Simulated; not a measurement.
# Sr4Li4Sb4, PBE: a self-consistent calculation at fixed positions

Program: an electronic-structure code (development build), plane waves with its own PAW datasets. The cell is strained, with displaced atoms. It was generated, and needn't be a real material.

## Input

Lengths are in Å, energies in eV and positions fractional. Keys for the starting density, mixing and convergence are left out.

```yaml
crystal:
  lattice:
    - [8.150834, -0.087828, -0.053848]
    - [-0.052589, 4.720487, -0.028448]
    - [-0.0566, -0.049939, 8.624092]
  atoms:
    - { symbol: Sr, position: [0.991298, 0.211799, 0.252809] }
    - { symbol: Sr, position: [0.512066, 0.753074, 0.793314] }
    - { symbol: Sr, position: [0.538537, 0.31785, 0.203501] }
    - { symbol: Sr, position: [0.975655, 0.683976, 0.672939] }
    - { symbol: Li, position: [0.313157, 0.728283, 0.423875] }
    - { symbol: Li, position: [0.18048, 0.323303, 0.951707] }
    - { symbol: Li, position: [0.808437, 0.694413, 0.048882] }
    - { symbol: Li, position: [0.658301, 0.240756, 0.600223] }
    - { symbol: Sb, position: [0.284085, 0.217822, 0.602343] }
    - { symbol: Sb, position: [0.259036, 0.807315, 0.104318] }
    - { symbol: Sb, position: [0.771455, 0.234631, 0.924129] }
    - { symbol: Sb, position: [0.729019, 0.745157, 0.39539] }
kpoints:
  mp_grid: { grid: [3, 4, 2], shift: [0.0, 0.5, 0.0] }
magnetization:
  spin_polarized: false
scf:
  occupations: { method: fermi_dirac }
  lower_state_search: "off"
hamiltonian:
  pseudopotentials: { kind: paw }
  xc: pbe
basis:
  ecutwfc: 420
```

## Result

- Free energy: -40943.4553 eV per cell, -3411.9546 eV per atom (its zero depends on the PAW datasets)
- Energy extrapolated to zero smearing: -40943.4538 eV per cell
- Valence electrons: 112
- k-points at the start of the run: 12
- Spin: not polarised

Electrons near each atom are the smooth valence density's integral over a sphere (radii in Å: Sr 1.40, Li 1.40, Sb 1.40). The spheres may overlap, only waves up to 11 Å⁻¹ are summed, and the values aren't ionic charges.

| Atom | Electrons |
|---|---|
| Sr 1 | 8.04 |
| Sr 2 | 8.04 |
| Sr 3 | 8.10 |
| Sr 4 | 8.02 |
| Li 5 | 2.64 |
| Li 6 | 2.64 |
| Li 7 | 2.85 |
| Li 8 | 2.61 |
| Sb 9 | 13.16 |
| Sb 10 | 13.22 |
| Sb 11 | 13.31 |
| Sb 12 | 13.25 |

Long-wave Fourier components of the smooth valence density, as the integral over the cell of the density times exp(-iG·r), in electrons:

| h k l | d, Å | Re | Im |
|---|---|---|---|
| 0 0 1 | 8.623 | 2.48 | -2.93 |
| 1 0 0 | 8.149 | -3.99 | 4.36 |
| 1 0 -1 | 5.963 | -1.00 | 2.54 |
| 1 0 1 | 5.883 | 1.78 | 0.78 |
| 0 1 0 | 4.719 | 1.58 | -0.17 |
| 0 0 2 | 4.311 | 0.27 | -7.26 |
| 0 1 -1 | 4.161 | -4.24 | -3.00 |
| 1 -1 0 | 4.123 | 0.05 | -3.72 |
| 0 1 1 | 4.119 | 7.28 | -5.61 |
| 2 0 0 | 4.074 | -24.4 | 4.03 |
| 1 1 0 | 4.045 | 0.46 | -7.76 |
| 1 0 -2 | 3.832 | 33.5 | 1.65 |
| 1 0 2 | 3.790 | -31.6 | -1.09 |
| 1 -1 1 | 3.725 | -26.3 | 2.12 |

This state isn't known to be the ground state.
